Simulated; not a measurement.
# Cu2O6V2, HSE06: a self-consistent calculation at fixed positions

Program: an electronic-structure code (development build), plane waves with its own PAW datasets. The cell matches entry 1530636 of the Crystallography Open Database, at 1.010 times its volume per atom.

## Input

Lengths are in Å, energies in eV and positions fractional. Keys for the starting density, mixing and convergence are left out.

```yaml
crystal:
  lattice:
    - [2.491325, 4.315099, 0.0]
    - [-2.491325, 4.315099, 0.0]
    - [0.0, -2.876733, 4.710571]
  atoms:
    - { symbol: Cu, position: [0.14183, 0.14183, 0.42549] }
    - { symbol: Cu, position: [0.85817, 0.85817, 0.57451] }
    - { symbol: O, position: [0.44695, 0.71405, 0.2295] }
    - { symbol: O, position: [0.0685, 0.44695, 0.2295] }
    - { symbol: O, position: [0.71405, 0.0685, 0.2295] }
    - { symbol: O, position: [0.55305, 0.28595, 0.7705] }
    - { symbol: O, position: [0.9315, 0.55305, 0.7705] }
    - { symbol: O, position: [0.28595, 0.9315, 0.7705] }
    - { symbol: V, position: [0.35471, 0.35471, 0.06413] }
    - { symbol: V, position: [0.64529, 0.64529, 0.93587] }
kpoints:
  mp_grid: { grid: [3, 3, 2], shift: [0, 0, 0] }
magnetization:
  spin_polarized: false
scf:
  occupations: { method: fermi_dirac }
hamiltonian:
  pseudopotentials: { kind: paw }
  xc: hse06
basis:
  ecutwfc: 420
```

## Result

The hybrid ran on the mesh above. Its free energy and density were then corrected to a 4×4×4 mesh, by adding the change that a PBE run showed between the two meshes.

- Free energy: -22475.2066 eV per cell, -2247.5207 eV per atom (its zero depends on the PAW datasets)
- Valence electrons: 100
- k-points at the start of the run: 10
- Spin: not polarised

Electrons near each atom are the smooth valence density's integral over a sphere (radii in Å: Cu 1.40, O 0.95, V 1.40). The spheres may overlap, only waves up to 11 Å⁻¹ are summed, and the values aren't ionic charges.

| Atom | Electrons |
|---|---|
| Cu 1 | 18.64 |
| Cu 2 | 18.64 |
| O 3 | 5.74 |
| O 4 | 5.74 |
| O 5 | 5.74 |
| O 6 | 5.74 |
| O 7 | 5.74 |
| O 8 | 5.74 |
| V 9 | 13.67 |
| V 10 | 13.67 |

Long-wave Fourier components of the smooth valence density, as its integral over the cell times exp(-iG·r), in electrons:

| h k l | d, Å | Re | Im |
|---|---|---|---|
| 0 0 1 | 4.711 | -6.87 | 0.00 |
| 0 1 0 | 4.127 | 5.86 | 0.00 |
| 1 0 0 | 4.127 | 5.86 | 0.00 |
| 1 1 -1 | 4.127 | 5.86 | 0.00 |
| 0 1 -1 | 3.683 | -13.8 | 0.00 |
| 1 0 -1 | 3.683 | -13.8 | 0.00 |
| 1 1 0 | 3.683 | -13.8 | 0.00 |
| 0 1 1 | 2.734 | -37.1 | 0.00 |
| 1 0 1 | 2.734 | -37.1 | 0.00 |
| 1 1 -2 | 2.734 | -37.1 | 0.00 |
| 1 -1 0 | 2.491 | 29.4 | 0.00 |
| 1 2 -1 | 2.491 | 29.4 | 0.00 |
| 2 1 -1 | 2.491 | 29.4 | 0.00 |
| 0 1 -2 | 2.364 | -3.11 | 0.00 |

This state isn't known to be the ground state.
